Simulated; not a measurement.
# O2Bi2Hg, a composed functional: a self-consistent calculation at fixed positions

Program: an electronic-structure code (development build), plane waves with its own PAW datasets. The cell is a known structure type with other elements put in, at an estimated volume. It was generated, and needn't be a real material.

## Input

Lengths are in Å, energies in eV and positions fractional. Keys for the starting density, mixing and convergence are left out.

```yaml
crystal:
  lattice:
    - [0.0, 3.815304, 0.0]
    - [3.815304, 0.0, 0.0]
    - [1.907652, 1.907652, -6.554378]
  atoms:
    - { symbol: O, position: [0.138, 0.138, 0.724] }
    - { symbol: O, position: [0.862, 0.862, 0.276] }
    - { symbol: Bi, position: [0.338, 0.338, 0.324] }
    - { symbol: Bi, position: [0.662, 0.662, 0.676] }
    - { symbol: Hg, position: [0.0, 0.0, 0.0] }
kpoints:
  mp_grid: { grid: [3, 3, 2], shift: [0, 0, 0] }
magnetization:
  spin_polarized: false
scf:
  occupations: { method: fermi_dirac }
hamiltonian:
  pseudopotentials: { kind: paw }
  xc:
    exchange: pbe
    correlation: pbe
    exx: { coeff: 0.315, omega: 0.123 }
basis:
  ecutwfc: 420
```

## Result

The hybrid ran on the mesh above. Its free energy and density were then corrected to a 5×5×3 mesh, by adding the change that a PBE run showed between the two meshes.

- Free energy: -39747.2422 eV per cell, -7949.4484 eV per atom (its zero depends on the PAW datasets)
- Valence electrons: 62
- k-points at the start of the run: 8
- Spin: not polarised

Electrons near each atom are the smooth valence density's integral over a sphere (radii in Å: O 0.95, Bi 1.40, Hg 1.40). The spheres may overlap, only waves up to 11 Å⁻¹ are summed, and the values aren't ionic charges.

| Atom | Electrons |
|---|---|
| O 1 | 5.75 |
| O 2 | 5.75 |
| Bi 3 | 12.59 |
| Bi 4 | 12.59 |
| Hg 5 | 19.51 |

Long-wave Fourier components of the smooth valence density, as its integral over the cell times exp(-iG·r), in electrons:

| h k l | d, Å | Re | Im |
|---|---|---|---|
| 0 0 1 | 6.554 | 4.57 | 0.00 |
| 0 1 0 | 3.663 | 10.8 | 0.00 |
| 0 1 1 | 3.663 | 10.8 | 0.00 |
| 1 0 0 | 3.663 | 10.8 | 0.00 |
| 1 0 1 | 3.663 | 10.8 | 0.00 |
| 0 0 2 | 3.277 | -5.59 | 0.00 |
| 0 1 2 | 2.874 | 19.4 | 0.00 |
| 0 1 -1 | 2.874 | 19.4 | 0.00 |
| 1 0 2 | 2.874 | 19.4 | 0.00 |
| 1 0 -1 | 2.874 | 19.4 | 0.00 |
| 1 1 1 | 2.698 | 33.6 | 0.00 |
| 1 -1 0 | 2.698 | 33.6 | 0.00 |
| 1 1 0 | 2.495 | 3.57 | 0.00 |
| 1 1 2 | 2.495 | 3.57 | 0.00 |

This state isn't known to be the ground state.
